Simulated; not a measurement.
# Cd6Nb2KNiF3, PBE +U: a self-consistent calculation at fixed positions

Program: an electronic-structure code (development build), plane waves with its own PAW datasets. The cell is a stack of two films. It was generated, and needn't be a real material.

## Input

Lengths are in Å, energies in eV and positions fractional. Keys for the starting density, mixing and convergence are left out.

```yaml
crystal:
  lattice:
    - [4.24669, -0.016207, -0.017237]
    - [0.016207, -4.273044, 0.0193]
    - [-0.05399, -0.060451, 13.24681]
  atoms:
    - { symbol: Cd, position: [0.708095, 0.863748, 0.083943], spin: 0.0 }
    - { symbol: Cd, position: [0.703952, 0.867865, 0.436334], spin: 0.0 }
    - { symbol: Cd, position: [0.214468, 0.855614, 0.258609], spin: 0.0 }
    - { symbol: Cd, position: [0.179323, 0.837954, 0.608595], spin: 0.0 }
    - { symbol: Cd, position: [0.206989, 0.340294, 0.089311], spin: 0.0 }
    - { symbol: Cd, position: [0.206542, 0.371939, 0.437111], spin: 0.0 }
    - { symbol: Nb, position: [0.705822, 0.356642, 0.26079], spin: 1.0 }
    - { symbol: Nb, position: [0.665501, 0.368233, 0.601855], spin: 1.0 }
    - { symbol: K, position: [0.147696, 0.827724, 0.912667], spin: 0.0 }
    - { symbol: Ni, position: [0.623569, 0.34052, 0.767417], spin: -2.0 }
    - { symbol: F, position: [0.117757, 0.329783, 0.760614], spin: 0.0 }
    - { symbol: F, position: [0.628744, 0.325837, 0.918883], spin: 0.0 }
    - { symbol: F, position: [0.653507, 0.834657, 0.766576], spin: 0.0 }
kpoints:
  mp_grid: { grid: [4, 4, 2], shift: [0.5, 0.0, 0.5] }
magnetization:
  spin_polarized: true
scf:
  occupations: { method: fermi_dirac }
hamiltonian:
  pseudopotentials: { kind: paw }
  xc: pbe
  hubbard:
    projectors: all-electron-ortho-atomic
    sites: [{ species: Ni, l: d, u_eff: 5.29 }]
basis:
  ecutwfc: 420
```

## Result

- Free energy: -68429.0923 eV per cell, -5263.7763 eV per atom (its zero depends on the PAW datasets)
- Energy extrapolated to zero smearing: -68428.9645 eV per cell
- Valence electrons: 194
- k-points at the start of the run: 16
- Spin: collinear
- Total spin moment of the cell: about -1.2 μB

Electrons near each atom are the smooth valence density's integral over a sphere (radii in Å: Cd 1.40, Nb 1.40, K 1.40, Ni 1.38, F 0.96). The spheres may overlap, only waves up to 11 Å⁻¹ are summed, and the values aren't ionic charges. The spin moments are the program's own, from other spheres that don't overlap.

| Atom | Electrons | Spin moment, μB |
|---|---|---|
| Cd 1 | 18.75 | 0.00 |
| Cd 2 | 18.82 | 0.00 |
| Cd 3 | 18.84 | 0.00 |
| Cd 4 | 18.78 | -0.01 |
| Cd 5 | 18.75 | 0.00 |
| Cd 6 | 18.82 | 0.00 |
| Nb 7 | 11.06 | 0.07 |
| Nb 8 | 11.27 | -0.06 |
| K 9 | 7.87 | 0.00 |
| Ni 10 | 17.68 | -1.04 |
| F 11 | 6.67 | -0.03 |
| F 12 | 6.66 | 0.00 |
| F 13 | 6.66 | -0.03 |

Eigenvalues of the Hubbard occupation matrices (spin up; spin down):

- Ni 10 3d: 0.06 0.80 0.95 0.95 1.00; 0.91 0.97 0.97 0.99 1.00

Long-wave Fourier components of the smooth valence density, as its integral over the cell times exp(-iG·r), in electrons:

| h k l | d, Å | Re | Im |
|---|---|---|---|
| 0 0 1 | 13.246 | -13.2 | -8.29 |
| 0 0 2 | 6.623 | -2.40 | -12.8 |
| 0 0 3 | 4.415 | -7.44 | -28.2 |
| 0 1 0 | 4.273 | 0.20 | -1.49 |
| 1 0 0 | 4.247 | -7.16 | -2.62 |
| 0 1 1 | 4.077 | 12.1 | -19.0 |
| 0 1 -1 | 4.056 | -13.1 | 3.07 |
| 1 0 -1 | 4.053 | 10.6 | 16.0 |
| 1 0 1 | 4.034 | -17.0 | -2.66 |
| 0 1 2 | 3.606 | 11.0 | 2.32 |
| 1 0 -2 | 3.588 | 16.0 | 1.76 |
| 0 1 -2 | 3.576 | -2.68 | 12.2 |
| 1 0 2 | 3.562 | -1.61 | -9.18 |
| 0 0 4 | 3.312 | 2.64 | -10.2 |

This state isn't known to be the ground state.
